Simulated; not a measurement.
# Br6Ti2K2, PBE: a self-consistent calculation at fixed positions

Program: an electronic-structure code (development build), plane waves with its own PAW datasets. The cell is a known structure type with other elements put in, then strained and with its atoms displaced. It was generated, and needn't be a real material.

## Input

Lengths are in Å, energies in eV and positions fractional. Keys for the starting density, mixing and convergence are left out.

```yaml
crystal:
  lattice:
    - [3.888691, 6.829603, -0.272506]
    - [-3.716983, 6.730467, -0.170266]
    - [-0.084894, -0.212261, 6.494737]
  atoms:
    - { symbol: Br, position: [0.127037, 0.138182, 0.246693] }
    - { symbol: Br, position: [0.816273, 0.369416, 0.699344] }
    - { symbol: Br, position: [0.685107, 0.206282, 0.269751] }
    - { symbol: Br, position: [0.855892, 0.799973, 0.773707] }
    - { symbol: Br, position: [0.162058, 0.679748, 0.236592] }
    - { symbol: Br, position: [0.34194, 0.861652, 0.72205] }
    - { symbol: Ti, position: [0.985793, 0.022315, 0.036912] }
    - { symbol: Ti, position: [0.046519, 0.983238, 0.538188] }
    - { symbol: K, position: [0.333734, 0.302566, 0.767957] }
    - { symbol: K, position: [0.687975, 0.63584, 0.23853] }
kpoints:
  mp_grid: { grid: [3, 3, 3], shift: [0.5, 0.0, 0.5] }
magnetization:
  spin_polarized: false
scf:
  occupations: { method: methfessel_paxton, width: 0.0279 }
  lower_state_search: "off"
hamiltonian:
  pseudopotentials: { kind: paw }
  xc: pbe
basis:
  ecutwfc: 420
```

## Result

- Free energy: -24783.7587 eV per cell, -2478.3759 eV per atom (its zero depends on the PAW datasets)
- Energy extrapolated to zero smearing: -24783.7589 eV per cell
- Valence electrons: 84
- k-points at the start of the run: 14
- Spin: not polarised

Electrons near each atom are the smooth valence density's integral over a sphere (radii in Å: Br 1.40, Ti 1.40, K 1.40). The spheres may overlap, only waves up to 11 Å⁻¹ are summed, and the values aren't ionic charges.

| Atom | Electrons |
|---|---|
| Br 1 | 6.39 |
| Br 2 | 6.07 |
| Br 3 | 6.12 |
| Br 4 | 6.05 |
| Br 5 | 6.11 |
| Br 6 | 6.21 |
| Ti 7 | 11.07 |
| Ti 8 | 10.90 |
| K 9 | 7.77 |
| K 10 | 7.77 |

Long-wave Fourier components of the smooth valence density, as its integral over the cell times exp(-iG·r), in electrons:

| h k l | d, Å | Re | Im |
|---|---|---|---|
| 1 1 0 | 6.768 | 20.6 | -6.95 |
| 1 0 0 | 6.698 | 21.7 | -0.21 |
| 0 1 0 | 6.560 | 17.9 | -0.85 |
| 0 0 1 | 6.483 | -0.69 | -0.25 |
| 1 1 -1 | 4.841 | 1.29 | 11.3 |
| 1 0 -1 | 4.790 | -4.77 | 4.76 |
| 0 1 -1 | 4.633 | -1.97 | -1.93 |
| 0 1 1 | 4.589 | 1.73 | 0.82 |
| 1 1 1 | 4.537 | -5.46 | -2.67 |
| 1 0 1 | 4.537 | 6.07 | -0.35 |
| 2 1 0 | 3.922 | 21.5 | -2.40 |
| 1 2 0 | 3.839 | 20.2 | -4.11 |
| 1 -1 0 | 3.801 | 19.6 | -8.47 |
| 2 1 -1 | 3.464 | 3.98 | 5.11 |

This state isn't known to be the ground state.
